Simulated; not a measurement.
# PtZn, PBE: a self-consistent calculation at fixed positions

Program: an electronic-structure code (development build), plane waves with its own PAW datasets. The cell is a known structure type with other elements put in, at an estimated volume. It was generated, and needn't be a real material.

## Input

Lengths are in Å, energies in eV and positions fractional. Keys for the starting density, mixing and convergence are left out.

```yaml
crystal:
  lattice:
    - [3.182275, 0.0, 0.0]
    - [0.0, 3.182275, 0.0]
    - [0.0, 0.0, 3.182275]
  atoms:
    - { symbol: Pt, position: [0.0, 0.0, 0.0] }
    - { symbol: Zn, position: [0.5, 0.5, 0.5] }
kpoints:
  mp_grid: { grid: [6, 6, 6], shift: [0.0, 0.0, 0.0] }
magnetization:
  spin_polarized: false
scf:
  occupations: { method: tetrahedron }
  lower_state_search: "off"
hamiltonian:
  pseudopotentials: { kind: paw }
  xc: pbe
basis:
  ecutwfc: 420
```

## Result

- Free energy: -15842.9796 eV per cell, -7921.4898 eV per atom (its zero depends on the PAW datasets)
- Valence electrons: 30
- k-points at the start of the run: 20
- Spin: not polarised

Electrons near each atom are the smooth valence density's integral over a sphere (radii in Å: Pt 1.40, Zn 1.40). The spheres may overlap, only waves up to 11 Å⁻¹ are summed, and the values aren't ionic charges.

| Atom | Electrons |
|---|---|
| Pt 1 | 16.83 |
| Zn 2 | 11.31 |

Long-wave Fourier components of the smooth valence density, as the integral over the cell of the density times exp(-iG·r), in electrons:

| h k l | d, Å | Re | Im |
|---|---|---|---|
| 0 0 1 | 3.182 | 2.75 | 0.00 |
| 0 1 0 | 3.182 | 2.75 | 0.00 |
| 1 0 0 | 3.182 | 2.75 | 0.00 |
| 0 1 1 | 2.250 | 14.7 | 0.00 |
| 0 1 -1 | 2.250 | 14.7 | 0.00 |
| 1 0 1 | 2.250 | 14.7 | 0.00 |
| 1 0 -1 | 2.250 | 14.7 | 0.00 |
| 1 1 0 | 2.250 | 14.7 | 0.00 |
| 1 -1 0 | 2.250 | 14.7 | 0.00 |
| 1 1 1 | 1.837 | -0.51 | 0.00 |
| 1 1 -1 | 1.837 | -0.51 | 0.00 |
| 1 -1 1 | 1.837 | -0.51 | 0.00 |
| 1 -1 -1 | 1.837 | -0.51 | 0.00 |
| 0 0 2 | 1.591 | 9.12 | 0.00 |

This state isn't known to be the ground state.
